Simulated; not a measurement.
# SmIn2, r2SCAN: a self-consistent calculation at fixed positions

Program: an electronic-structure code (development build), plane waves with its own PAW datasets. The cell is a known structure type with other elements put in, at an estimated volume. It was generated, and needn't be a real material.

## Input

Lengths are in Å, energies in eV and positions fractional. Keys for the starting density, mixing and convergence are left out.

```yaml
crystal:
  lattice:
    - [0.0, 3.358185, 3.358185]
    - [3.358185, 0.0, 3.358185]
    - [3.358185, 3.358185, 0.0]
  atoms:
    - { symbol: Sm, position: [0.0, 0.0, 0.0] }
    - { symbol: In, position: [0.25, 0.25, 0.25] }
    - { symbol: In, position: [0.75, 0.75, 0.75] }
kpoints:
  mp_grid: { grid: [5, 5, 5], shift: [0.0, 0.0, 0.0] }
magnetization:
  spin_polarized: false
scf:
  occupations: { method: fermi_dirac, width: 0.0596 }
  lower_state_search: standard
hamiltonian:
  pseudopotentials: { kind: paw }
  xc: r2scan
basis:
  ecutwfc: 500
```

## Result

- Free energy: -19476.3914 eV per cell, -6492.1305 eV per atom (its zero depends on the PAW datasets)
- Energy extrapolated to zero smearing: -19476.3579 eV per cell
- Valence electrons: 42
- k-points at the start of the run: 63 (the crystal's symmetry wasn't imposed)
- Spin: not polarised

Electrons near each atom are the smooth valence density's integral over a sphere (radii in Å: Sm 1.40, In 1.40). The spheres may overlap, only waves up to 11 Å⁻¹ are summed, and the values aren't ionic charges.

| Atom | Electrons |
|---|---|
| Sm 1 | 14.00 |
| In 2 | 11.65 |
| In 3 | 11.65 |

Long-wave Fourier components of the smooth valence density, as its integral over the cell times exp(-iG·r), in electrons:

| h k l | d, Å | Re | Im |
|---|---|---|---|
| 0 0 1 | 3.878 | 10.7 | 0.00 |
| 0 1 0 | 3.878 | 10.6 | 0.00 |
| 1 0 0 | 3.878 | 10.7 | 0.00 |
| 1 1 1 | 3.878 | 10.7 | 0.00 |
| 0 1 1 | 3.358 | -6.97 | 0.00 |
| 1 0 1 | 3.358 | -6.97 | 0.00 |
| 1 1 0 | 3.358 | -6.97 | 0.00 |
| 0 1 -1 | 2.375 | 18.5 | 0.00 |
| 1 0 -1 | 2.375 | 18.5 | 0.00 |
| 1 1 2 | 2.375 | 18.5 | 0.00 |
| 1 2 1 | 2.375 | 18.5 | 0.00 |
| 1 -1 0 | 2.375 | 18.5 | 0.00 |
| 2 1 1 | 2.375 | 18.5 | 0.00 |
| 0 1 2 | 2.025 | 5.17 | 0.00 |

This state isn't known to be the ground state.
